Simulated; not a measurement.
# NEr3In, PBE: a self-consistent calculation at fixed positions

Program: an electronic-structure code (development build), plane waves with its own PAW datasets. The cell is strained, with displaced atoms. It was generated, and needn't be a real material.

## Input

Lengths are in Å, energies in eV and positions fractional. Keys for the starting density, mixing and convergence are left out.

```yaml
crystal:
  lattice:
    - [4.719204, 0.025231, -0.027542]
    - [0.025231, 4.698523, -0.000846]
    - [-0.027542, -0.000846, 4.727341]
  atoms:
    - { symbol: "N", position: [0.525387, 0.471289, 0.521897] }
    - { symbol: Er, position: [0.48555, 0.510138, 0.991079] }
    - { symbol: Er, position: [0.00151, 0.493309, 0.494803] }
    - { symbol: Er, position: [0.512943, 0.983218, 0.50933] }
    - { symbol: In, position: [0.965104, 0.971943, 0.007469] }
kpoints:
  mp_grid: { grid: [4, 4, 4], shift: [0.0, 0.5, 0.5] }
magnetization:
  spin_polarized: false
scf:
  occupations: { method: fermi_dirac }
  lower_state_search: "off"
hamiltonian:
  pseudopotentials: { kind: paw }
  xc: pbe
basis:
  ecutwfc: 420
```

## Result

- Free energy: -42244.0344 eV per cell, -8448.8069 eV per atom (its zero depends on the PAW datasets)
- Energy extrapolated to zero smearing: -42243.2525 eV per cell
- Valence electrons: 84
- k-points at the start of the run: 32
- Spin: not polarised

Electrons near each atom are the smooth valence density's integral over a sphere (radii in Å: N 1.02, Er 1.40, In 1.40). The spheres may overlap, only waves up to 11 Å⁻¹ are summed, and the values aren't ionic charges.

| Atom | Electrons |
|---|---|
| N 1 | 4.91 |
| Er 2 | 20.16 |
| Er 3 | 20.15 |
| Er 4 | 20.16 |
| In 5 | 11.61 |

Long-wave Fourier components of the smooth valence density, as its integral over the cell times exp(-iG·r), in electrons:

| h k l | d, Å | Re | Im |
|---|---|---|---|
| 0 0 1 | 4.727 | -12.2 | 1.63 |
| 1 0 0 | 4.719 | -12.3 | 2.62 |
| 0 1 0 | 4.698 | -12.4 | 3.31 |
| 1 0 -1 | 3.359 | -3.70 | 1.88 |
| 1 1 0 | 3.347 | -4.06 | 2.82 |
| 0 1 -1 | 3.333 | -3.50 | 2.50 |
| 0 1 1 | 3.332 | -3.52 | 1.77 |
| 1 0 1 | 3.320 | -3.70 | -4.48 |
| 1 -1 0 | 3.312 | -3.54 | 5.11 |
| 1 1 -1 | 2.743 | 44.0 | 3.18 |
| 1 -1 -1 | 2.723 | 44.3 | -0.29 |
| 1 1 1 | 2.721 | 44.0 | 4.27 |
| 1 -1 1 | 2.702 | 43.9 | 0.74 |
| 0 0 2 | 2.364 | 44.7 | -0.60 |

This state isn't known to be the ground state.
